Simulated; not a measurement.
# F5Be2RbBDyRh3, PBEsol: a self-consistent calculation at fixed positions

Program: an electronic-structure code (development build), plane waves with its own PAW datasets. The cell is a stack of two films. It was generated, and needn't be a real material.

## Input

Lengths are in Å, energies in eV and positions fractional. Keys for the starting density, mixing and convergence are left out.

```yaml
crystal:
  lattice:
    - [4.432819, -0.015436, 0.003344]
    - [-1.121639, -6.563873, 0.032474]
    - [0.005264, -0.034699, 7.13018]
  atoms:
    - { symbol: F, position: [0.348953, 0.270593, 0.274922] }
    - { symbol: F, position: [0.08534, 0.650696, 0.45453] }
    - { symbol: Be, position: [0.054476, 0.637015, 0.22047] }
    - { symbol: F, position: [0.145923, 0.807883, 0.114305] }
    - { symbol: F, position: [0.218366, 0.503538, 0.109491] }
    - { symbol: Be, position: [0.441666, 0.410028, 0.107754] }
    - { symbol: F, position: [0.708136, 0.558675, 0.187493] }
    - { symbol: Rb, position: [0.761598, 0.023805, 0.207798] }
    - { symbol: B, position: [0.237987, 0.914072, 0.845716] }
    - { symbol: Dy, position: [0.782902, 0.416215, 0.846428] }
    - { symbol: Rh, position: [0.290159, 0.164404, 0.646337] }
    - { symbol: Rh, position: [0.767911, 0.906866, 0.840834] }
    - { symbol: Rh, position: [0.243746, 0.662948, 0.656468] }
kpoints:
  mp_grid: { grid: [4, 3, 3], shift: [0.0, 0.0, 0.5] }
magnetization:
  spin_polarized: false
scf:
  occupations: { method: methfessel_paxton, width: 0.1122 }
  lower_state_search: "off"
hamiltonian:
  pseudopotentials: { kind: paw }
  xc: pbesol
total_charge: 2
basis:
  ecutwfc: 420
```

## Result

- Free energy: -37074.9086 eV per cell, -2851.9160 eV per atom (its zero depends on the PAW datasets)
- Energy extrapolated to zero smearing: -37074.8818 eV per cell
- Valence electrons: 120
- k-points at the start of the run: 19
- Spin: not polarised

Electrons near each atom are the smooth valence density's integral over a sphere (radii in Å: F 0.96, Be 1.31, Rb 1.40, B 1.15, Dy 1.40, Rh 1.40). The spheres may overlap, only waves up to 11 Å⁻¹ are summed, and the values aren't ionic charges.

| Atom | Electrons |
|---|---|
| F 1 | 6.73 |
| F 2 | 7.03 |
| Be 3 | 6.82 |
| F 4 | 6.82 |
| F 5 | 6.97 |
| Be 6 | 7.18 |
| F 7 | 6.81 |
| Rb 8 | 7.50 |
| B 9 | 2.64 |
| Dy 10 | 17.81 |
| Rh 11 | 15.78 |
| Rh 12 | 16.01 |
| Rh 13 | 17.14 |

Long-wave Fourier components of the smooth valence density, as its integral over the cell times exp(-iG·r), in electrons:

| h k l | d, Å | Re | Im |
|---|---|---|---|
| 0 0 1 | 7.130 | 10.9 | 22.1 |
| 0 1 0 | 6.567 | -10.4 | 7.47 |
| 0 1 1 | 4.855 | -2.25 | 6.50 |
| 0 1 -1 | 4.807 | -1.58 | -2.73 |
| 1 0 0 | 4.372 | 7.44 | -7.89 |
| 1 -1 0 | 3.953 | -5.85 | -10.3 |
| 1 0 1 | 3.732 | -0.77 | 28.0 |
| 1 0 -1 | 3.722 | 5.75 | 25.1 |
| 0 0 2 | 3.565 | -26.9 | -11.3 |
| 1 -1 -1 | 3.462 | 0.92 | 9.98 |
| 1 -1 1 | 3.452 | 2.55 | -4.40 |
| 1 1 0 | 3.390 | -1.36 | 16.5 |
| 0 2 0 | 3.284 | 4.11 | -2.31 |
| 0 1 2 | 3.146 | 2.88 | 9.30 |

This state isn't known to be the ground state.
